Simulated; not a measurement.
# OsCaBa2O6, PBE: a self-consistent calculation at fixed positions

Program: an electronic-structure code (development build), plane waves with its own PAW datasets. The cell is a known structure type with other elements put in, at an estimated volume. It was generated, and needn't be a real material.

## Input

Lengths are in Å, energies in eV and positions fractional. Keys for the starting density, mixing and convergence are left out.

```yaml
crystal:
  lattice:
    - [0.0, 4.23008312, 4.23008312]
    - [4.23008312, 0.0, 4.23008312]
    - [4.23008312, 4.23008312, 0.0]
  atoms:
    - { symbol: Os, position: [0.0, 0.0, 0.0], spin: 2.0 }
    - { symbol: Ca, position: [0.5, 0.5, 0.5] }
    - { symbol: Ba, position: [0.25, 0.25, 0.25] }
    - { symbol: Ba, position: [0.75, 0.75, 0.75] }
    - { symbol: O, position: [0.76949825, 0.23050175, 0.23050175] }
    - { symbol: O, position: [0.23050175, 0.76949825, 0.76949825] }
    - { symbol: O, position: [0.23050175, 0.76949825, 0.23050175] }
    - { symbol: O, position: [0.76949825, 0.23050175, 0.76949825] }
    - { symbol: O, position: [0.23050175, 0.23050175, 0.76949825] }
    - { symbol: O, position: [0.76949825, 0.76949825, 0.23050175] }
kpoints:
  mp_grid: { grid: [4, 4, 4], shift: [0.0, 0.0, 0.0] }
magnetization:
  spin_polarized: true
scf:
  occupations: { method: fermi_dirac }
hamiltonian:
  pseudopotentials: { kind: paw }
  xc: pbe
basis:
  ecutwfc: 420
```

## Result

- Free energy: -28513.2717 eV per cell, -2851.3272 eV per atom (its zero depends on the PAW datasets)
- Energy extrapolated to zero smearing: -28513.1988 eV per cell
- Valence electrons: 82
- k-points at the start of the run: 8
- Spin: collinear
- Total spin moment of the cell: about 1.9 μB

Electrons near each atom are the smooth valence density's integral over a sphere (radii in Å: Os 1.40, Ca 1.40, Ba 1.40, O 0.95). The spheres may overlap, only waves up to 11 Å⁻¹ are summed, and the values aren't ionic charges. The spin moments are the program's own, from other spheres that don't overlap.

| Atom | Electrons | Spin moment, μB |
|---|---|---|
| Os 1 | 15.55 | 0.80 |
| Ca 2 | 8.78 | 0.01 |
| Ba 3 | 7.34 | 0.01 |
| Ba 4 | 7.34 | 0.01 |
| O 5 | 5.68 | 0.07 |
| O 6 | 5.68 | 0.07 |
| O 7 | 5.68 | 0.07 |
| O 8 | 5.68 | 0.07 |
| O 9 | 5.68 | 0.07 |
| O 10 | 5.68 | 0.07 |

Long-wave Fourier components of the smooth valence density, as its integral over the cell times exp(-iG·r), in electrons:

| h k l | d, Å | Re | Im |
|---|---|---|---|
| 0 0 1 | 4.885 | 8.67 | 0.00 |
| 0 1 0 | 4.885 | 8.67 | 0.00 |
| 1 0 0 | 4.885 | 8.67 | 0.00 |
| 1 1 1 | 4.885 | 8.67 | 0.00 |
| 0 1 1 | 4.230 | 18.4 | 0.00 |
| 1 0 1 | 4.230 | 18.4 | 0.00 |
| 1 1 0 | 4.230 | 18.4 | 0.00 |
| 0 1 -1 | 2.991 | 12.7 | 0.00 |
| 1 0 -1 | 2.991 | 12.7 | 0.00 |
| 1 1 2 | 2.991 | 12.7 | 0.00 |
| 1 2 1 | 2.991 | 12.7 | 0.00 |
| 1 -1 0 | 2.991 | 12.7 | 0.00 |
| 2 1 1 | 2.991 | 12.7 | 0.00 |
| 0 1 2 | 2.551 | 1.54 | 0.00 |

This state isn't known to be the ground state.
